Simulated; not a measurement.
# Si4Hf4, PBE with spin-orbit coupling: a self-consistent calculation at fixed positions

Program: an electronic-structure code (development build), plane waves with its own PAW datasets. The cell is a known structure type with other elements put in, at an estimated volume. It was generated, and needn't be a real material.

## Input

Lengths are in Å, energies in eV and positions fractional. Keys for the starting density, mixing and convergence are left out.

```yaml
crystal:
  lattice:
    - [7.672886, 0.0, 0.0]
    - [0.0, 3.656273, 0.0]
    - [0.0, 0.0, 5.502067]
  atoms:
    - { symbol: Si, position: [0.0336, 0.25, 0.6205] }
    - { symbol: Si, position: [0.4664, 0.75, 0.1205] }
    - { symbol: Si, position: [0.5336, 0.25, 0.8795] }
    - { symbol: Si, position: [0.9664, 0.75, 0.3795] }
    - { symbol: Hf, position: [0.1794, 0.25, 0.113] }
    - { symbol: Hf, position: [0.3206, 0.75, 0.613] }
    - { symbol: Hf, position: [0.6794, 0.25, 0.387] }
    - { symbol: Hf, position: [0.8206, 0.75, 0.887] }
kpoints:
  mp_grid: { grid: [3, 5, 3], shift: [0.0, 0.5, 0.5] }
magnetization:
  noncollinear: true
  spin_orbit: true
scf:
  occupations: { method: fermi_dirac }
hamiltonian:
  pseudopotentials: { kind: paw_fr }
  xc: pbe
basis:
  ecutwfc: 420
```

## Result

- Free energy: -65508.0169 eV per cell, -8188.5021 eV per atom (its zero depends on the PAW datasets)
- Energy extrapolated to zero smearing: -65507.9652 eV per cell
- Valence electrons: 120
- k-points at the start of the run: 12
- Spin: spinor wavefunctions, with every site's spin moment under 0.01 μB

Electrons near each atom are the smooth valence density's integral over a sphere (radii in Å: Si 1.40, Hf 1.40). The spheres may overlap, only waves up to 11 Å⁻¹ are summed, and the values aren't ionic charges.

| Atom | Electrons |
|---|---|
| Si 1 | 3.67 |
| Si 2 | 3.67 |
| Si 3 | 3.67 |
| Si 4 | 3.67 |
| Hf 5 | 23.85 |
| Hf 6 | 23.85 |
| Hf 7 | 23.85 |
| Hf 8 | 23.85 |

Long-wave Fourier components of the smooth valence density, as its integral over the cell times exp(-iG·r), in electrons:

| h k l | d, Å | Re | Im |
|---|---|---|---|
| 1 0 1 | 4.471 | 21.2 | 0.00 |
| 1 0 -1 | 4.471 | 21.2 | 0.00 |
| 2 0 0 | 3.836 | -43.6 | 0.00 |
| 2 0 1 | 3.147 | -34.7 | 0.00 |
| 2 0 -1 | 3.147 | 34.7 | 0.00 |
| 0 1 1 | 3.045 | -42.5 | 0.00 |
| 0 1 -1 | 3.045 | 42.5 | 0.00 |
| 1 1 1 | 2.830 | -45.0 | 0.00 |
| 1 1 -1 | 2.830 | -45.0 | 0.00 |
| 1 -1 1 | 2.830 | 45.0 | 0.00 |
| 1 -1 -1 | 2.830 | 45.0 | 0.00 |
| 0 0 2 | 2.751 | 9.97 | 0.00 |
| 2 1 0 | 2.647 | -50.1 | 0.00 |
| 2 -1 0 | 2.647 | 50.1 | 0.00 |

This state isn't known to be the ground state.
